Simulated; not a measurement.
# Fe2O4Tl2, PBE: a self-consistent calculation at fixed positions

Program: an electronic-structure code (development build), plane waves with its own PAW datasets. The cell is strained, with displaced atoms. It was generated, and needn't be a real material.

## Input

Lengths are in Å, energies in eV and positions fractional. Keys for the starting density, mixing and convergence are left out.

```yaml
crystal:
  lattice:
    - [5.459175, 0.041656, -0.04124]
    - [-2.693512, 4.698062, 0.037097]
    - [-0.060253, -3.129221, 4.780923]
  atoms:
    - { symbol: Fe, position: [0.345652, 0.721643, 0.098604] }
    - { symbol: Fe, position: [0.640612, 0.26717, 0.885164] }
    - { symbol: O, position: [0.494617, 0.991283, 0.480813] }
    - { symbol: O, position: [0.513282, 0.006772, 0.996171] }
    - { symbol: O, position: [0.999941, 0.492828, 0.993685] }
    - { symbol: O, position: [0.499707, 0.488233, 0.994768] }
    - { symbol: Tl, position: [0.134841, 0.262377, 0.375405] }
    - { symbol: Tl, position: [0.874776, 0.763214, 0.636245] }
kpoints:
  mp_grid: { grid: [4, 5, 4], shift: [0.5, 0.0, 0.5] }
magnetization:
  spin_polarized: false
scf:
  occupations: { method: fermi_dirac, width: 0.0184 }
  lower_state_search: "off"
hamiltonian:
  pseudopotentials: { kind: paw }
  xc: pbe
basis:
  ecutwfc: 420
```

## Result

- Free energy: -34113.9891 eV per cell, -4264.2486 eV per atom (its zero depends on the PAW datasets)
- Energy extrapolated to zero smearing: -34113.9865 eV per cell
- Valence electrons: 82
- k-points at the start of the run: 40
- Spin: not polarised

Electrons near each atom are the smooth valence density's integral over a sphere (radii in Å: Fe 1.40, O 0.95, Tl 1.40). The spheres may overlap, only waves up to 11 Å⁻¹ are summed, and the values aren't ionic charges.

| Atom | Electrons |
|---|---|
| Fe 1 | 18.31 |
| Fe 2 | 18.53 |
| O 3 | 5.60 |
| O 4 | 5.79 |
| O 5 | 6.02 |
| O 6 | 5.83 |
| Tl 7 | 11.14 |
| Tl 8 | 11.15 |

Long-wave Fourier components of the smooth valence density, as its integral over the cell times exp(-iG·r), in electrons:

| h k l | d, Å | Re | Im |
|---|---|---|---|
| 0 0 1 | 4.791 | 18.7 | 1.44 |
| 1 0 0 | 4.503 | -13.8 | -0.85 |
| 1 -1 0 | 4.484 | -15.8 | 0.73 |
| 0 1 -1 | 4.474 | -16.3 | -0.53 |
| 1 0 -1 | 3.984 | 1.85 | 0.05 |
| 0 1 0 | 3.957 | -3.53 | -0.68 |
| 1 -1 1 | 3.900 | -2.85 | 0.25 |
| 1 -1 -1 | 2.877 | -35.0 | -0.63 |
| 1 0 1 | 2.854 | -34.2 | -0.19 |
| 0 1 -2 | 2.849 | -34.8 | 0.46 |
| 1 1 -1 | 2.744 | 33.6 | 0.32 |
| 2 -1 0 | 2.729 | 33.5 | 1.35 |
| 1 -2 1 | 2.708 | 33.4 | 2.00 |
| 1 0 -2 | 2.471 | -3.19 | 0.14 |

This state isn't known to be the ground state.
